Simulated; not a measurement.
# LuAs, r2SCAN: a self-consistent calculation at fixed positions

Program: an electronic-structure code (development build), plane waves with its own PAW datasets. The cell is a known structure type with other elements put in, then strained and with its atoms displaced. It was generated, and needn't be a real material.

## Input

Lengths are in Å, energies in eV and positions fractional. Keys for the starting density, mixing and convergence are left out.

```yaml
crystal:
  lattice:
    - [-0.138179, 2.72357, 2.72994]
    - [2.876787, -0.160298, 2.752059]
    - [2.877157, 2.746058, -0.160667]
  atoms:
    - { symbol: Lu, position: [0.00656, 0.005928, 0.990234] }
    - { symbol: As, position: [0.503745, 0.497281, 0.485352] }
kpoints:
  mp_grid: { grid: [5, 5, 5], shift: [0.0, 0.5, 0.0] }
magnetization:
  spin_polarized: false
scf:
  occupations: { method: methfessel_paxton, width: 0.0983 }
  lower_state_search: "off"
hamiltonian:
  pseudopotentials: { kind: paw }
  xc: r2scan
basis:
  ecutwfc: 500
```

## Result

- Free energy: -19611.5705 eV per cell, -9805.7853 eV per atom (its zero depends on the PAW datasets)
- Energy extrapolated to zero smearing: -19611.5703 eV per cell
- Valence electrons: 40
- k-points at the start of the run: 63
- Spin: not polarised

Electrons near each atom are the smooth valence density's integral over a sphere (radii in Å: Lu 1.40, As 1.40). The spheres may overlap, only waves up to 11 Å⁻¹ are summed, and the values aren't ionic charges.

| Atom | Electrons |
|---|---|
| Lu 1 | 22.81 |
| As 2 | 14.34 |

Long-wave Fourier components of the smooth valence density, as its integral over the cell times exp(-iG·r), in electrons:

| h k l | d, Å | Re | Im |
|---|---|---|---|
| 0 0 1 | 3.372 | 7.32 | 0.11 |
| 0 1 0 | 3.371 | 7.31 | -0.87 |
| 1 0 0 | 3.328 | 7.27 | -0.49 |
| 1 1 1 | 3.124 | 7.18 | -1.20 |
| 0 1 1 | 2.941 | 26.9 | 1.50 |
| 1 1 0 | 2.814 | 26.1 | -1.35 |
| 1 0 1 | 2.808 | 26.1 | 1.00 |
| 1 0 -1 | 2.086 | 20.4 | -2.19 |
| 1 -1 0 | 2.084 | 20.5 | -0.35 |
| 0 1 -1 | 2.057 | 20.1 | -1.82 |
| 1 2 1 | 1.984 | 19.5 | 0.04 |
| 1 1 2 | 1.982 | 19.4 | 1.79 |
| 2 1 1 | 1.925 | 18.8 | -0.28 |
| 1 -1 -1 | 1.798 | 4.94 | 0.10 |

This state isn't known to be the ground state.
